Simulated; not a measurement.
# Au7Be3, PBE0: a self-consistent calculation at fixed positions

Program: an electronic-structure code (development build), plane waves with its own PAW datasets. The cell is a known structure type with other elements put in, at an estimated volume. It was generated, and needn't be a real material.

## Input

Lengths are in Å, energies in eV and positions fractional. Keys for the starting density, mixing and convergence are left out.

```yaml
crystal:
  lattice:
    - [4.614958, 0.0, 0.0]
    - [2.307479, -5.487242, 0.0]
    - [0.0, 0.0, -6.00962]
  atoms:
    - { symbol: Au, position: [0.0, 0.0, 0.5] }
    - { symbol: Au, position: [0.5, 0.5, 0.0] }
    - { symbol: Au, position: [0.0, 0.5, 0.0] }
    - { symbol: Be, position: [0.837, 0.326, 0.5] }
    - { symbol: Be, position: [0.163, 0.674, 0.5] }
    - { symbol: Au, position: [0.1073, 0.7854, 0.8049] }
    - { symbol: Au, position: [0.8927, 0.2146, 0.8049] }
    - { symbol: Au, position: [0.8927, 0.2146, 0.1951] }
    - { symbol: Au, position: [0.1073, 0.7854, 0.1951] }
    - { symbol: Be, position: [0.5, 0.0, 0.0] }
kpoints:
  mp_grid: { grid: [3, 2, 2], shift: [0, 0, 0] }
magnetization:
  spin_polarized: false
scf:
  occupations: { method: fermi_dirac }
hamiltonian:
  pseudopotentials: { kind: paw }
  xc: pbe0
basis:
  ecutwfc: 420
```

## Result

The hybrid ran on the mesh above. Its free energy and density were then corrected to a 4×4×3 mesh, by adding the change that a PBE run showed between the two meshes.

- Free energy: -92288.6295 eV per cell, -9228.8629 eV per atom (its zero depends on the PAW datasets)
- Valence electrons: 139
- k-points at the start of the run: 8
- Spin: not polarised

Electrons near each atom are the smooth valence density's integral over a sphere (radii in Å: Au 1.40, Be 1.31). The spheres may overlap, only waves up to 11 Å⁻¹ are summed, and the values aren't ionic charges.

| Atom | Electrons |
|---|---|
| Au 1 | 20.15 |
| Au 2 | 19.54 |
| Au 3 | 19.55 |
| Be 4 | 4.69 |
| Be 5 | 4.69 |
| Au 6 | 19.51 |
| Au 7 | 19.51 |
| Au 8 | 19.51 |
| Au 9 | 19.51 |
| Be 10 | 1.35 |

Long-wave Fourier components of the smooth valence density, as its integral over the cell times exp(-iG·r), in electrons:

| h k l | d, Å | Re | Im |
|---|---|---|---|
| 0 0 1 | 6.010 | 37.5 | 0.00 |
| 0 1 0 | 5.487 | -1.93 | 0.00 |
| 1 0 0 | 4.254 | 60.9 | 0.00 |
| 1 1 0 | 4.254 | 60.9 | 0.00 |
| 0 1 1 | 4.052 | -37.2 | 0.00 |
| 0 1 -1 | 4.052 | -37.2 | 0.00 |
| 1 0 1 | 3.472 | -0.80 | 0.00 |
| 1 0 -1 | 3.472 | -0.80 | 0.00 |
| 1 1 1 | 3.472 | -0.83 | 0.00 |
| 1 1 -1 | 3.472 | -0.83 | 0.00 |
| 0 0 2 | 3.005 | 0.33 | 0.00 |
| 1 2 0 | 2.867 | -9.83 | 0.00 |
| 1 -1 0 | 2.867 | -9.80 | 0.00 |
| 0 2 0 | 2.744 | -6.99 | 0.00 |

This state isn't known to be the ground state.
